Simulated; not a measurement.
# LuPd3, r2SCAN: a self-consistent calculation at fixed positions

Program: an electronic-structure code (development build), plane waves with its own PAW datasets. The cell is a known structure type with other elements put in, then strained and with its atoms displaced. It was generated, and needn't be a real material.

## Input

Lengths are in Å, energies in eV and positions fractional. Keys for the starting density, mixing and convergence are left out.

```yaml
crystal:
  lattice:
    - [4.045571, 0.047779, -0.028606]
    - [0.047779, 4.080831, 0.009636]
    - [-0.028606, 0.009636, 4.114013]
  atoms:
    - { symbol: Lu, position: [0.027376, 0.979357, 0.981019] }
    - { symbol: Pd, position: [0.997115, 0.521882, 0.488204] }
    - { symbol: Pd, position: [0.470877, 0.986488, 0.463152] }
    - { symbol: Pd, position: [0.509676, 0.519576, 0.964787] }
kpoints:
  mp_grid: { grid: [5, 5, 5], shift: [0.0, 0.0, 0.5] }
magnetization:
  spin_polarized: false
scf:
  occupations: { method: fermi_dirac }
  lower_state_search: "off"
hamiltonian:
  pseudopotentials: { kind: paw }
  xc: r2scan
basis:
  ecutwfc: 500
```

## Result

- Free energy: -35704.3726 eV per cell, -8926.0932 eV per atom (its zero depends on the PAW datasets)
- Energy extrapolated to zero smearing: -35704.3440 eV per cell
- Valence electrons: 79
- k-points at the start of the run: 63
- Spin: not polarised

Electrons near each atom are the smooth valence density's integral over a sphere (radii in Å: Lu 1.40, Pd 1.40). The spheres may overlap, only waves up to 11 Å⁻¹ are summed, and the values aren't ionic charges.

| Atom | Electrons |
|---|---|
| Lu 1 | 23.04 |
| Pd 2 | 17.40 |
| Pd 3 | 17.42 |
| Pd 4 | 17.40 |

Long-wave Fourier components of the smooth valence density, as the integral over the cell of the density times exp(-iG·r), in electrons:

| h k l | d, Å | Re | Im |
|---|---|---|---|
| 0 0 1 | 4.114 | 5.71 | 1.17 |
| 0 1 0 | 4.080 | 5.80 | 7.48 |
| 1 0 0 | 4.044 | 5.73 | -4.88 |
| 1 1 0 | 2.907 | 5.76 | -4.46 |
| 1 0 -1 | 2.905 | 5.22 | -1.60 |
| 0 1 1 | 2.904 | 5.55 | -1.21 |
| 0 1 -1 | 2.890 | 6.01 | 3.31 |
| 1 0 1 | 2.864 | 4.67 | 0.83 |
| 1 -1 0 | 2.839 | 4.87 | -7.11 |
| 1 1 -1 | 2.381 | 41.6 | -7.50 |
| 1 1 1 | 2.367 | 41.2 | 5.48 |
| 1 -1 -1 | 2.351 | 40.6 | -7.84 |
| 1 -1 1 | 2.322 | 40.2 | 4.95 |
| 0 0 2 | 2.057 | 34.1 | 11.0 |

This state isn't known to be the ground state.
